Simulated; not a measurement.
# Ba2Co2Cl2, a composed functional: a self-consistent calculation at fixed positions

Program: an electronic-structure code (development build), plane waves with its own PAW datasets. The cell is a known structure type with other elements put in, at an estimated volume. It was generated, and needn't be a real material.

## Input

Lengths are in Å, energies in eV and positions fractional. Keys for the starting density, mixing and convergence are left out.

```yaml
crystal:
  lattice:
    - [4.59001682, 0.0, 0.0]
    - [0.0, 4.59001682, 0.0]
    - [0.0, 0.0, 7.47034285]
  atoms:
    - { symbol: Ba, position: [0.0, 0.5, 0.175] }
    - { symbol: Ba, position: [0.5, 0.0, 0.825] }
    - { symbol: Co, position: [0.0, 0.0, 0.0] }
    - { symbol: Co, position: [0.5, 0.5, 0.0] }
    - { symbol: Cl, position: [0.0, 0.5, 0.67] }
    - { symbol: Cl, position: [0.5, 0.0, 0.33] }
kpoints:
  mp_grid: { grid: [4, 4, 3], shift: [0.5, 0.5, 0.0] }
magnetization:
  spin_polarized: false
scf:
  occupations: { method: fermi_dirac, width: 0.0824 }
  lower_state_search: "off"
hamiltonian:
  pseudopotentials: { kind: paw }
  xc: { exchange: b88, correlation: none }
basis:
  ecutwfc: 420
```

## Result

- Free energy: -24108.5645 eV per cell, -4018.0941 eV per atom (its zero depends on the PAW datasets)
- Energy extrapolated to zero smearing: -24108.4687 eV per cell
- Valence electrons: 68
- k-points at the start of the run: 6
- Spin: not polarised

Electrons near each atom are the smooth valence density's integral over a sphere (radii in Å: Ba 1.40, Co 1.39, Cl 1.28). The spheres may overlap, only waves up to 11 Å⁻¹ are summed, and the values aren't ionic charges.

| Atom | Electrons |
|---|---|
| Ba 1 | 7.61 |
| Ba 2 | 7.61 |
| Co 3 | 16.63 |
| Co 4 | 16.63 |
| Cl 5 | 6.15 |
| Cl 6 | 6.15 |

Long-wave Fourier components of the smooth valence density, as its integral over the cell times exp(-iG·r), in electrons:

| h k l | d, Å | Re | Im |
|---|---|---|---|
| 0 0 1 | 7.470 | 33.5 | 0.00 |
| 0 1 1 | 3.911 | 0.00 | 0.70 |
| 0 1 -1 | 3.911 | 0.00 | -0.70 |
| 1 0 1 | 3.911 | 0.00 | -0.70 |
| 1 0 -1 | 3.911 | 0.00 | 0.70 |
| 0 0 2 | 3.735 | 17.5 | 0.00 |
| 1 1 0 | 3.246 | 10.7 | 0.00 |
| 1 -1 0 | 3.246 | 10.7 | 0.00 |
| 1 1 1 | 2.977 | 25.6 | 0.00 |
| 1 1 -1 | 2.977 | 25.6 | 0.00 |
| 1 -1 1 | 2.977 | 25.6 | 0.00 |
| 1 -1 -1 | 2.977 | 25.6 | 0.00 |
| 0 1 2 | 2.897 | 0.00 | 10.9 |
| 0 1 -2 | 2.897 | 0.00 | -10.9 |

This state isn't known to be the ground state.
